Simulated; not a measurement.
# O18Ba2Ta4Bi4, a composed functional: a self-consistent calculation at fixed positions

Program: an electronic-structure code (development build), plane waves with its own PAW datasets. The cell is disordered. It was generated, and needn't be a real material.

## Input

Lengths are in Å, energies in eV and positions fractional. Keys for the starting density, mixing and convergence are left out.

```yaml
crystal:
  lattice:
    - [8.266662, -0.428995, 0.858917]
    - [-0.444321, 8.368602, 0.335587]
    - [-0.418285, 0.287757, 6.175676]
  atoms:
    - { symbol: O, position: [0.867474, 0.022559, 0.544698] }
    - { symbol: O, position: [0.821672, 0.793542, 0.63894] }
    - { symbol: O, position: [0.579921, 0.954208, 0.880449] }
    - { symbol: O, position: [0.365968, 0.831444, 0.231854] }
    - { symbol: Ba, position: [0.258498, 0.856001, 0.80962] }
    - { symbol: Ba, position: [0.186164, 0.110979, 0.297049] }
    - { symbol: Ta, position: [0.016934, 0.745351, 0.350014] }
    - { symbol: Ta, position: [0.656187, 0.7791, 0.229085] }
    - { symbol: Ta, position: [0.202322, 0.500971, 0.141018] }
    - { symbol: Ta, position: [0.752296, 0.255162, 0.971608] }
    - { symbol: O, position: [0.655471, 0.144853, 0.628479] }
    - { symbol: O, position: [0.804599, 0.049005, 0.269747] }
    - { symbol: O, position: [0.282179, 0.232758, 0.873624] }
    - { symbol: O, position: [0.497621, 0.520697, 0.176204] }
    - { symbol: O, position: [0.474396, 0.299317, 0.17212] }
    - { symbol: O, position: [0.441309, 0.147742, 0.690005] }
    - { symbol: O, position: [0.85649, 0.252131, 0.591683] }
    - { symbol: O, position: [0.426991, 0.731094, 0.486784] }
    - { symbol: O, position: [0.733564, 0.609604, 0.793607] }
    - { symbol: O, position: [0.038435, 0.362475, 0.463807] }
    - { symbol: O, position: [0.415498, 0.327035, 0.446127] }
    - { symbol: O, position: [0.605431, 0.556333, 0.573498] }
    - { symbol: O, position: [0.534042, 0.42962, 0.928229] }
    - { symbol: O, position: [0.62278, 0.216489, 0.348097] }
    - { symbol: Bi, position: [0.332932, 0.492097, 0.690214] }
    - { symbol: Bi, position: [0.991651, 0.519554, 0.753487] }
    - { symbol: Bi, position: [0.789456, 0.457324, 0.341027] }
    - { symbol: Bi, position: [0.900862, 0.955436, 0.913744] }
kpoints:
  mp_grid: { grid: [2, 2, 3], shift: [0.0, 0.0, 0.0] }
magnetization:
  spin_polarized: false
scf:
  occupations: { method: methfessel_paxton, width: 0.0518 }
  lower_state_search: "off"
hamiltonian:
  pseudopotentials: { kind: paw }
  xc: { exchange: rpw86, correlation: pbe }
basis:
  ecutwfc: 420
```

## Result

- Free energy: -112218.5651 eV per cell, -4007.8059 eV per atom (its zero depends on the PAW datasets)
- Energy extrapolated to zero smearing: -112218.5647 eV per cell
- Valence electrons: 240
- k-points at the start of the run: 8
- Spin: not polarised

Electrons near each atom are the smooth valence density's integral over a sphere (radii in Å: O 0.95, Ba 1.40, Ta 1.40, Bi 1.40). The spheres may overlap, only waves up to 11 Å⁻¹ are summed, and the values aren't ionic charges.

| Atom | Electrons |
|---|---|
| O 1 | 5.40 |
| O 2 | 5.42 |
| O 3 | 5.36 |
| O 4 | 5.40 |
| Ba 5 | 7.42 |
| Ba 6 | 7.39 |
| Ta 7 | 10.95 |
| Ta 8 | 10.56 |
| Ta 9 | 10.82 |
| Ta 10 | 10.68 |
| O 11 | 5.33 |
| O 12 | 5.43 |
| O 13 | 5.42 |
| O 14 | 5.44 |
| O 15 | 5.39 |
| O 16 | 5.29 |
| O 17 | 5.47 |
| O 18 | 5.45 |
| O 19 | 5.37 |
| O 20 | 5.55 |
| O 21 | 5.43 |
| O 22 | 5.45 |
| O 23 | 5.44 |
| O 24 | 5.41 |
| Bi 25 | 12.82 |
| Bi 26 | 12.94 |
| Bi 27 | 12.84 |
| Bi 28 | 12.86 |

Long-wave Fourier components of the smooth valence density, as its integral over the cell times exp(-iG·r), in electrons:

| h k l | d, Å | Re | Im |
|---|---|---|---|
| 0 1 0 | 8.309 | -25.2 | -8.04 |
| 1 0 0 | 8.273 | -5.09 | 24.3 |
| 1 -1 0 | 6.191 | 3.55 | 3.07 |
| 0 0 1 | 6.166 | -11.8 | 1.32 |
| 1 1 0 | 5.581 | 10.8 | 25.1 |
| 0 1 1 | 5.189 | 13.9 | 0.19 |
| 1 0 1 | 5.048 | -3.45 | 0.63 |
| 1 0 -1 | 4.846 | -6.00 | -9.64 |
| 0 1 -1 | 4.743 | 4.97 | -1.25 |
| 1 -1 -1 | 4.454 | 7.24 | 5.48 |
| 1 1 1 | 4.341 | -6.48 | 0.95 |
| 1 -1 1 | 4.289 | 1.81 | 0.23 |
| 0 2 0 | 4.154 | 9.96 | 9.84 |
| 2 0 0 | 4.136 | -8.51 | 20.3 |

This state isn't known to be the ground state.
